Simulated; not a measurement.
# LuZn, PBE: a self-consistent calculation at fixed positions

Program: an electronic-structure code (development build), plane waves with its own PAW datasets. The cell is a known structure type with other elements put in, at an estimated volume. It was generated, and needn't be a real material.

## Input

Lengths are in Å, energies in eV and positions fractional. Keys for the starting density, mixing and convergence are left out.

```yaml
crystal:
  lattice:
    - [3.281873, 0.0, 0.0]
    - [0.0, 3.281873, 0.0]
    - [0.0, 0.0, 3.281873]
  atoms:
    - { symbol: Lu, position: [0.5, 0.5, 0.5] }
    - { symbol: Zn, position: [0.0, 0.0, 0.0] }
kpoints:
  mp_grid: { grid: [6, 6, 6], shift: [0.5, 0.5, 0.5] }
magnetization:
  spin_polarized: false
scf:
  occupations: { method: fermi_dirac }
  lower_state_search: "off"
hamiltonian:
  pseudopotentials: { kind: paw }
  xc: pbe
basis:
  ecutwfc: 420
```

## Result

- Free energy: -18051.8156 eV per cell, -9025.9078 eV per atom (its zero depends on the PAW datasets)
- Energy extrapolated to zero smearing: -18051.7932 eV per cell
- Valence electrons: 37
- k-points at the start of the run: 10
- Spin: not polarised

Electrons near each atom are the smooth valence density's integral over a sphere (radii in Å: Lu 1.40, Zn 1.40). The spheres may overlap, only waves up to 11 Å⁻¹ are summed, and the values aren't ionic charges.

| Atom | Electrons |
|---|---|
| Lu 1 | 23.03 |
| Zn 2 | 11.57 |

Long-wave Fourier components of the smooth valence density, as its integral over the cell times exp(-iG·r), in electrons:

| h k l | d, Å | Re | Im |
|---|---|---|---|
| 0 0 1 | 3.282 | -9.18 | 0.00 |
| 0 1 0 | 3.282 | -9.18 | 0.00 |
| 1 0 0 | 3.282 | -9.18 | 0.00 |
| 0 1 1 | 2.321 | 21.5 | 0.00 |
| 0 1 -1 | 2.321 | 21.5 | 0.00 |
| 1 0 1 | 2.321 | 21.5 | 0.00 |
| 1 0 -1 | 2.321 | 21.5 | 0.00 |
| 1 1 0 | 2.321 | 21.5 | 0.00 |
| 1 -1 0 | 2.321 | 21.5 | 0.00 |
| 1 1 1 | 1.895 | -5.92 | 0.00 |
| 1 1 -1 | 1.895 | -5.92 | 0.00 |
| 1 -1 1 | 1.895 | -5.92 | 0.00 |
| 1 -1 -1 | 1.895 | -5.92 | 0.00 |
| 0 0 2 | 1.641 | 15.1 | 0.00 |

This state isn't known to be the ground state.
